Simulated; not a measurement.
# Cu2Sc2O4, r2SCAN +U: a self-consistent calculation at fixed positions

Program: an electronic-structure code (development build), plane waves with its own PAW datasets. The cell matches entry 4000159 of the Crystallography Open Database, at 1.040 times its volume per atom.

## Input

Lengths are in Å, energies in eV and positions fractional. Keys for the starting density, mixing and convergence are left out.

```yaml
crystal:
  lattice:
    - [3.25847779, 0.0, 0.0]
    - [-1.6292389, 2.82192038, 0.0]
    - [0.0, 0.0, 11.55622938]
  atoms:
    - { symbol: Cu, position: [0.3333, 0.6667, 0.25] }
    - { symbol: Cu, position: [0.6666, 0.3333, 0.75] }
    - { symbol: Sc, position: [0.0, 0.0, 0.0] }
    - { symbol: Sc, position: [0.0, 0.0, 0.5] }
    - { symbol: O, position: [0.3333, 0.6667, 0.08945] }
    - { symbol: O, position: [0.6666, 0.3333, 0.58945] }
    - { symbol: O, position: [0.3333, 0.6667, 0.41055] }
    - { symbol: O, position: [0.6667, 0.3334, 0.91055] }
kpoints:
  mp_grid: { grid: [6, 6, 2], shift: [0.0, 0.0, 0.0] }
magnetization:
  spin_polarized: false
scf:
  occupations: { method: fermi_dirac }
hamiltonian:
  pseudopotentials: { kind: paw }
  xc: r2scan
  hubbard: { projectors: atomic, sites: [{ species: Cu, l: d, u_eff: 6.32 }] }
basis:
  ecutwfc: 500
```

## Result

- Free energy: -19827.1307 eV per cell, -2478.3913 eV per atom (its zero depends on the PAW datasets)
- Energy extrapolated to zero smearing: -19827.1307 eV per cell
- Valence electrons: 84
- k-points at the start of the run: 40
- Spin: not polarised

Electrons near each atom are the smooth valence density's integral over a sphere (radii in Å: Cu 1.40, Sc 1.40, O 0.95). The spheres may overlap, only waves up to 11 Å⁻¹ are summed, and the values aren't ionic charges.

| Atom | Electrons |
|---|---|
| Cu 1 | 18.93 |
| Cu 2 | 18.93 |
| Sc 3 | 9.81 |
| Sc 4 | 9.81 |
| O 5 | 5.77 |
| O 6 | 5.77 |
| O 7 | 5.77 |
| O 8 | 5.77 |

Eigenvalues of the Hubbard occupation matrices (for one spin):

- Cu 1 3d: 0.93 1.00 1.00 1.00 1.00
- Cu 2 3d: 0.93 1.00 1.00 1.00 1.00

Long-wave Fourier components of the smooth valence density, as its integral over the cell times exp(-iG·r), in electrons:

| h k l | d, Å | Re | Im |
|---|---|---|---|
| 0 0 2 | 5.778 | -7.14 | 0.00 |
| 0 0 4 | 2.889 | 29.9 | 0.00 |
| 1 -1 0 | 2.822 | -11.1 | -0.01 |
| 1 0 0 | 2.822 | -11.1 | -0.01 |
| 0 1 0 | 2.822 | -11.1 | 0.00 |
| 1 -1 1 | 2.741 | 32.0 | 0.01 |
| 1 -1 -1 | 2.741 | -32.0 | -0.01 |
| 1 0 1 | 2.741 | -32.0 | -0.01 |
| 1 0 -1 | 2.741 | 32.0 | 0.01 |
| 0 1 1 | 2.741 | 32.0 | 0.00 |
| 0 1 -1 | 2.741 | -32.0 | 0.00 |
| 1 -1 2 | 2.536 | 20.7 | 0.00 |
| 1 -1 -2 | 2.536 | 20.7 | 0.00 |
| 1 0 2 | 2.536 | 20.7 | 0.01 |

This state isn't known to be the ground state.
